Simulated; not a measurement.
# Rh6CaAs4, PBE: a self-consistent calculation at fixed positions

Program: an electronic-structure code (development build), plane waves with its own PAW datasets. The cell matches entry 1522255 of the Crystallography Open Database, at 1.003 times its volume per atom.

## Input

Lengths are in Å, energies in eV and positions fractional. Keys for the starting density, mixing and convergence are left out.

```yaml
crystal:
  lattice:
    - [7.208326, 0.0, 0.0]
    - [-3.604163, 6.242595, 0.0]
    - [0.0, 0.0, 3.75882]
  atoms:
    - { symbol: Rh, position: [0.535, 0.465, 0.0] }
    - { symbol: Rh, position: [0.93, 0.465, 0.0] }
    - { symbol: Rh, position: [0.535, 0.07, 0.0] }
    - { symbol: Ca, position: [0.0, 0.0, 0.0] }
    - { symbol: As, position: [0.812, 0.188, 0.5] }
    - { symbol: As, position: [0.376, 0.188, 0.5] }
    - { symbol: As, position: [0.812, 0.624, 0.5] }
    - { symbol: As, position: [0.3333, 0.6667, 0.0] }
    - { symbol: Rh, position: [0.2002, 0.7998, 0.5] }
    - { symbol: Rh, position: [0.5996, 0.7998, 0.5] }
    - { symbol: Rh, position: [0.2002, 0.4004, 0.5] }
kpoints:
  mp_grid: { grid: [3, 3, 5], shift: [0.0, 0.0, 0.0] }
magnetization:
  spin_polarized: false
scf:
  occupations: { method: fermi_dirac }
  lower_state_search: "off"
hamiltonian:
  pseudopotentials: { kind: paw }
  xc: pbe
basis:
  ecutwfc: 420
```

## Result

- Free energy: -59665.8090 eV per cell, -5424.1645 eV per atom (its zero depends on the PAW datasets)
- Energy extrapolated to zero smearing: -59665.7212 eV per cell
- Valence electrons: 172
- k-points at the start of the run: 12
- Spin: not polarised

Electrons near each atom are the smooth valence density's integral over a sphere (radii in Å: Rh 1.40, Ca 1.40, As 1.40). The spheres may overlap, only waves up to 11 Å⁻¹ are summed, and the values aren't ionic charges.

| Atom | Electrons |
|---|---|
| Rh 1 | 16.45 |
| Rh 2 | 16.45 |
| Rh 3 | 16.45 |
| Ca 4 | 8.58 |
| As 5 | 14.47 |
| As 6 | 14.47 |
| As 7 | 14.47 |
| As 8 | 14.69 |
| Rh 9 | 16.52 |
| Rh 10 | 16.53 |
| Rh 11 | 16.53 |

Long-wave Fourier components of the smooth valence density, as its integral over the cell times exp(-iG·r), in electrons:

| h k l | d, Å | Re | Im |
|---|---|---|---|
| 0 1 0 | 6.243 | -16.4 | 3.10 |
| 1 0 0 | 6.243 | -16.4 | -3.10 |
| 1 -1 0 | 6.243 | -16.4 | 3.09 |
| 0 0 1 | 3.759 | -16.2 | 0.00 |
| 1 1 0 | 3.604 | -6.43 | 0.00 |
| 1 -2 0 | 3.604 | -6.43 | 0.01 |
| 2 -1 0 | 3.604 | -6.43 | 0.01 |
| 0 1 1 | 3.220 | -9.53 | -3.63 |
| 0 1 -1 | 3.220 | -9.53 | -3.63 |
| 1 0 1 | 3.220 | -9.53 | 3.63 |
| 1 0 -1 | 3.220 | -9.53 | 3.63 |
| 1 -1 1 | 3.220 | -9.53 | -3.64 |
| 1 -1 -1 | 3.220 | -9.53 | -3.64 |
| 0 2 0 | 3.121 | -1.27 | -9.11 |

This state isn't known to be the ground state.
